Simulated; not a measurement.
# Sc3Hg3Ru2Li4O4, PBE: a self-consistent calculation at fixed positions

Program: an electronic-structure code (development build), plane waves with its own PAW datasets. The cell is a stack of two films. It was generated, and needn't be a real material.

## Input

Lengths are in Å, energies in eV and positions fractional. Keys for the starting density, mixing and convergence are left out.

```yaml
crystal:
  lattice:
    - [5.075865, -0.102599, 0.174435]
    - [0.355444, 3.108063, 0.027198]
    - [0.517808, 0.060956, 15.116677]
  atoms:
    - { symbol: Sc, position: [0.746244, 0.332164, 0.09203] }
    - { symbol: Sc, position: [0.258127, 0.322291, 0.265069] }
    - { symbol: Sc, position: [0.750026, 0.35089, 0.441035] }
    - { symbol: Hg, position: [0.259092, 0.84695, 0.08815] }
    - { symbol: Hg, position: [0.762956, 0.837802, 0.264461] }
    - { symbol: Hg, position: [0.259475, 0.824023, 0.43522] }
    - { symbol: Ru, position: [0.241484, 0.585664, 0.658444] }
    - { symbol: Ru, position: [0.536512, 0.441581, 0.870041] }
    - { symbol: Li, position: [0.786276, 0.819495, 0.712432] }
    - { symbol: Li, position: [0.05696, 0.678494, 0.924905] }
    - { symbol: Li, position: [0.701325, 0.375336, 0.596986] }
    - { symbol: Li, position: [0.985685, 0.223364, 0.808583] }
    - { symbol: O, position: [0.998809, 0.229758, 0.68089] }
    - { symbol: O, position: [0.282551, 0.074872, 0.897303] }
    - { symbol: O, position: [0.488069, 0.974774, 0.624098] }
    - { symbol: O, position: [0.756443, 0.83511, 0.840044] }
kpoints:
  mp_grid: { grid: [4, 6, 2], shift: [0.0, 0.0, 0.5] }
magnetization:
  spin_polarized: false
scf:
  occupations: { method: fermi_dirac }
  lower_state_search: "off"
hamiltonian:
  pseudopotentials: { kind: paw }
  xc: pbe
basis:
  ecutwfc: 420
```

## Result

- Free energy: -62691.8884 eV per cell, -3918.2430 eV per atom (its zero depends on the PAW datasets)
- Energy extrapolated to zero smearing: -62691.6410 eV per cell
- Valence electrons: 161
- k-points at the start of the run: 24
- Spin: not polarised

Electrons near each atom are the smooth valence density's integral over a sphere (radii in Å: Sc 1.40, Hg 1.40, Ru 1.40, Li 1.40, O 0.95). The spheres may overlap, only waves up to 11 Å⁻¹ are summed, and the values aren't ionic charges.

| Atom | Electrons |
|---|---|
| Sc 1 | 9.49 |
| Sc 2 | 9.53 |
| Sc 3 | 9.54 |
| Hg 4 | 18.70 |
| Hg 5 | 18.76 |
| Hg 6 | 18.70 |
| Ru 7 | 15.84 |
| Ru 8 | 15.89 |
| Li 9 | 4.03 |
| Li 10 | 3.60 |
| Li 11 | 3.82 |
| Li 12 | 3.98 |
| O 13 | 5.85 |
| O 14 | 5.73 |
| O 15 | 5.72 |
| O 16 | 5.84 |

Long-wave Fourier components of the smooth valence density, as its integral over the cell times exp(-iG·r), in electrons:

| h k l | d, Å | Re | Im |
|---|---|---|---|
| 0 0 1 | 15.089 | -1.14 | -6.72 |
| 0 0 2 | 7.545 | -8.96 | 1.82 |
| 1 0 0 | 5.046 | -9.75 | -14.4 |
| 0 0 3 | 5.030 | -0.60 | -3.92 |
| 1 0 1 | 4.885 | -0.35 | 0.00 |
| 1 0 -1 | 4.692 | -9.71 | 9.01 |
| 1 0 2 | 4.331 | -19.1 | -24.9 |
| 1 0 -2 | 4.070 | 6.05 | -8.68 |
| 0 0 4 | 3.772 | -26.3 | 7.87 |
| 1 0 3 | 3.688 | -6.52 | -21.2 |
| 1 0 -3 | 3.448 | 24.8 | -1.08 |
| 1 0 4 | 3.124 | 32.1 | 21.7 |
| 0 1 0 | 3.115 | 2.75 | 16.4 |
| 0 1 1 | 3.056 | 11.2 | -16.3 |

This state isn't known to be the ground state.
